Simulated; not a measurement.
# Se2Ge2Tl2, PBE: a self-consistent calculation at fixed positions

Program: an electronic-structure code (development build), plane waves with its own PAW datasets. The cell is a known structure type with other elements put in, at an estimated volume. It was generated, and needn't be a real material.

## Input

Lengths are in Å, energies in eV and positions fractional. Keys for the starting density, mixing and convergence are left out.

```yaml
crystal:
  lattice:
    - [3.890621, 0.0, 0.0]
    - [0.0, 3.890621, 0.0]
    - [0.0, 0.0, 8.645824]
  atoms:
    - { symbol: Se, position: [0.0, 0.5, 0.618] }
    - { symbol: Se, position: [0.5, 0.0, 0.382] }
    - { symbol: Ge, position: [0.0, 0.0, 0.0] }
    - { symbol: Ge, position: [0.5, 0.5, 0.0] }
    - { symbol: Tl, position: [0.0, 0.5, 0.267] }
    - { symbol: Tl, position: [0.5, 0.0, 0.733] }
kpoints:
  mp_grid: { grid: [5, 5, 2], shift: [0.5, 0.5, 0.0] }
magnetization:
  spin_polarized: false
scf:
  occupations: { method: fermi_dirac }
  lower_state_search: "off"
hamiltonian:
  pseudopotentials: { kind: paw }
  xc: pbe
total_charge: -1
basis:
  ecutwfc: 420
```

## Result

- Free energy: -42403.6937 eV per cell, -7067.2823 eV per atom (its zero depends on the PAW datasets)
- Energy extrapolated to zero smearing: -42403.6505 eV per cell
- Valence electrons: 87
- k-points at the start of the run: 12
- Spin: not polarised

Electrons near each atom are the smooth valence density's integral over a sphere (radii in Å: Se 1.40, Ge 1.40, Tl 1.40). The spheres may overlap, only waves up to 11 Å⁻¹ are summed, and the values aren't ionic charges.

| Atom | Electrons |
|---|---|
| Se 1 | 15.03 |
| Se 2 | 15.03 |
| Ge 3 | 12.91 |
| Ge 4 | 12.91 |
| Tl 5 | 11.40 |
| Tl 6 | 11.40 |

Long-wave Fourier components of the smooth valence density, as its integral over the cell times exp(-iG·r), in electrons:

| h k l | d, Å | Re | Im |
|---|---|---|---|
| 0 0 1 | 8.646 | 1.53 | 0.00 |
| 0 0 2 | 4.323 | 6.96 | 0.00 |
| 0 1 1 | 3.548 | 0.00 | -0.17 |
| 0 1 -1 | 3.548 | 0.00 | 0.17 |
| 1 0 1 | 3.548 | 0.00 | 0.17 |
| 1 0 -1 | 3.548 | 0.00 | -0.17 |
| 0 1 2 | 2.892 | 0.00 | 18.4 |
| 0 1 -2 | 2.892 | 0.00 | -18.4 |
| 1 0 2 | 2.892 | 0.00 | -18.4 |
| 1 0 -2 | 2.892 | 0.00 | 18.4 |
| 0 0 3 | 2.882 | 35.9 | 0.00 |
| 1 1 0 | 2.751 | -14.8 | 0.00 |
| 1 -1 0 | 2.751 | -14.8 | 0.00 |
| 1 1 1 | 2.622 | 33.5 | 0.00 |

This state isn't known to be the ground state.
